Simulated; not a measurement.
# Li8Te4, r2SCAN: a self-consistent calculation at fixed positions

Program: an electronic-structure code (development build), plane waves with its own PAW datasets. The cell is a slab in vacuum. It was generated, and needn't be a real material.

## Input

Lengths are in Å, energies in eV and positions fractional. Keys for the starting density, mixing and convergence are left out.

```yaml
crystal:
  lattice:
    - [4.661169, 0.0, 0.0]
    - [-0.449598, 4.655919, 0.0]
    - [0.0, 0.0, 28.5655536]
  atoms:
    - { symbol: Li, position: [0.618839, 0.860711, 0.35030787] }
    - { symbol: Li, position: [0.145814, 0.397218, 0.47112574] }
    - { symbol: Li, position: [0.699319, 0.875616, 0.58777167] }
    - { symbol: Li, position: [0.196766, 0.364739, 0.7016556] }
    - { symbol: Li, position: [0.143717, 0.397232, 0.35181205] }
    - { symbol: Li, position: [0.640651, 0.872893, 0.47020421] }
    - { symbol: Li, position: [0.094597, 0.357174, 0.58973143] }
    - { symbol: Li, position: [0.668274, 0.877507, 0.70243882] }
    - { symbol: Te, position: [0.140899, 0.872949, 0.29756119] }
    - { symbol: Te, position: [0.653514, 0.310362, 0.41055212] }
    - { symbol: Te, position: [0.108524, 0.887417, 0.52149166] }
    - { symbol: Te, position: [0.632307, 0.32364, 0.65337911] }
kpoints:
  mp_grid: { grid: [4, 4, 1], shift: [0.5, 0.5, 0.0] }
magnetization:
  spin_polarized: false
scf:
  occupations: { method: fermi_dirac }
  lower_state_search: "off"
hamiltonian:
  pseudopotentials: { kind: paw }
  xc: r2scan
efield:
  axis: 3
  dipole_correction: true
basis:
  ecutwfc: 500
```

## Result

- Free energy: -29629.6292 eV per cell, -2469.1358 eV per atom (its zero depends on the PAW datasets)
- Energy extrapolated to zero smearing: -29629.4962 eV per cell
- Valence electrons: 88
- k-points at the start of the run: 8
- Spin: not polarised

Electrons near each atom are the smooth valence density's integral over a sphere (radii in Å: Li 1.40, Te 1.40). The spheres may overlap, only waves up to 11 Å⁻¹ are summed, and the values aren't ionic charges.

| Atom | Electrons |
|---|---|
| Li 1 | 2.62 |
| Li 2 | 2.59 |
| Li 3 | 2.51 |
| Li 4 | 2.57 |
| Li 5 | 2.58 |
| Li 6 | 2.66 |
| Li 7 | 2.46 |
| Li 8 | 2.53 |
| Te 9 | 14.05 |
| Te 10 | 14.21 |
| Te 11 | 14.24 |
| Te 12 | 14.26 |

Long-wave Fourier components of the smooth valence density, as its integral over the cell times exp(-iG·r), in electrons:

| h k l | d, Å | Re | Im |
|---|---|---|---|
| 0 0 1 | 28.566 | -59.1 | -5.59 |
| 0 0 2 | 14.283 | 4.89 | 3.25 |
| 0 0 3 | 9.522 | 19.6 | 1.47 |
| 0 0 4 | 7.141 | -4.08 | 1.22 |
| 0 0 5 | 5.713 | -15.8 | -7.62 |
| 0 0 6 | 4.761 | 12.7 | 4.05 |
| 0 1 0 | 4.656 | 7.91 | -5.50 |
| 1 0 0 | 4.640 | 2.59 | 2.44 |
| 0 1 1 | 4.595 | 6.28 | -3.33 |
| 0 1 -1 | 4.595 | -15.7 | 13.9 |
| 1 0 1 | 4.580 | -12.5 | -12.7 |
| 1 0 -1 | 4.580 | 8.87 | 5.00 |
| 0 1 2 | 4.427 | -1.74 | 2.21 |
| 0 1 -2 | 4.427 | 5.31 | -3.24 |

This state isn't known to be the ground state.
